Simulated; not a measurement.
# Te2CuAgAu, PBE with spin-orbit coupling: a self-consistent calculation at fixed positions

Program: an electronic-structure code (development build), plane waves with its own PAW datasets. The cell is a crystal's, with a point defect. It was generated, and needn't be a real material.

## Input

Lengths are in Å, energies in eV and positions fractional. Keys for the starting density, mixing and convergence are left out.

```yaml
crystal:
  lattice:
    - [3.397056, -0.004313, -0.012241]
    - [-0.005599, 4.41614, 0.014072]
    - [-0.026974, 0.023887, 7.335407]
  atoms:
    - { symbol: Te, position: [0.566957, 0.465299, 0.769438] }
    - { symbol: Cu, position: [0.514442, 0.991355, 0.545961], spin: 1, spin_axis: [-0.00368, 0.00326, 0.99999] }
    - { symbol: Ag, position: [0.969681, 0.456379, 0.462621] }
    - { symbol: Te, position: [0.924933, 0.04661, 0.23009] }
    - { symbol: Au, position: [0.943191, 0.956528, 0.880894] }
kpoints:
  mp_grid: { grid: [5, 4, 3], shift: [0.5, 0.0, 0.0] }
magnetization:
  noncollinear: true
  spin_orbit: true
scf:
  occupations: { method: fermi_dirac, width: 0.0283 }
hamiltonian:
  pseudopotentials: { kind: paw_fr }
  xc: pbe
basis:
  ecutwfc: 420
```

## Result

- Free energy: -41369.0516 eV per cell, -8273.8103 eV per atom (its zero depends on the PAW datasets)
- Energy extrapolated to zero smearing: -41369.0494 eV per cell
- Valence electrons: 89
- k-points at the start of the run: 60
- Spin: spinor wavefunctions, with every site's spin moment under 0.01 μB

Electrons near each atom are the smooth valence density's integral over a sphere (radii in Å: Te 1.40, Cu 1.40, Ag 1.40, Au 1.40). The spheres may overlap, only waves up to 11 Å⁻¹ are summed, and the values aren't ionic charges.

| Atom | Electrons |
|---|---|
| Te 1 | 14.23 |
| Cu 2 | 18.41 |
| Ag 3 | 18.23 |
| Te 4 | 14.19 |
| Au 5 | 17.93 |

Long-wave Fourier components of the smooth valence density, as its integral over the cell times exp(-iG·r), in electrons:

| h k l | d, Å | Re | Im |
|---|---|---|---|
| 0 0 1 | 7.335 | -18.1 | 12.8 |
| 0 1 0 | 4.416 | 15.8 | -5.38 |
| 0 1 1 | 3.794 | 3.65 | 0.57 |
| 0 1 -1 | 3.773 | 12.6 | 9.52 |
| 0 0 2 | 3.668 | 5.74 | 11.3 |
| 1 0 0 | 3.397 | 10.1 | 17.4 |
| 1 0 -1 | 3.091 | 12.2 | 17.1 |
| 1 0 1 | 3.074 | 7.78 | -16.2 |
| 0 1 2 | 2.830 | 1.22 | -4.24 |
| 0 1 -2 | 2.813 | 3.72 | 8.73 |
| 1 -1 0 | 2.696 | -1.76 | 4.72 |
| 1 1 0 | 2.689 | 0.99 | 1.36 |
| 1 -1 -1 | 2.538 | 22.7 | -8.13 |
| 1 1 -1 | 2.526 | 32.2 | 4.70 |

This state isn't known to be the ground state.
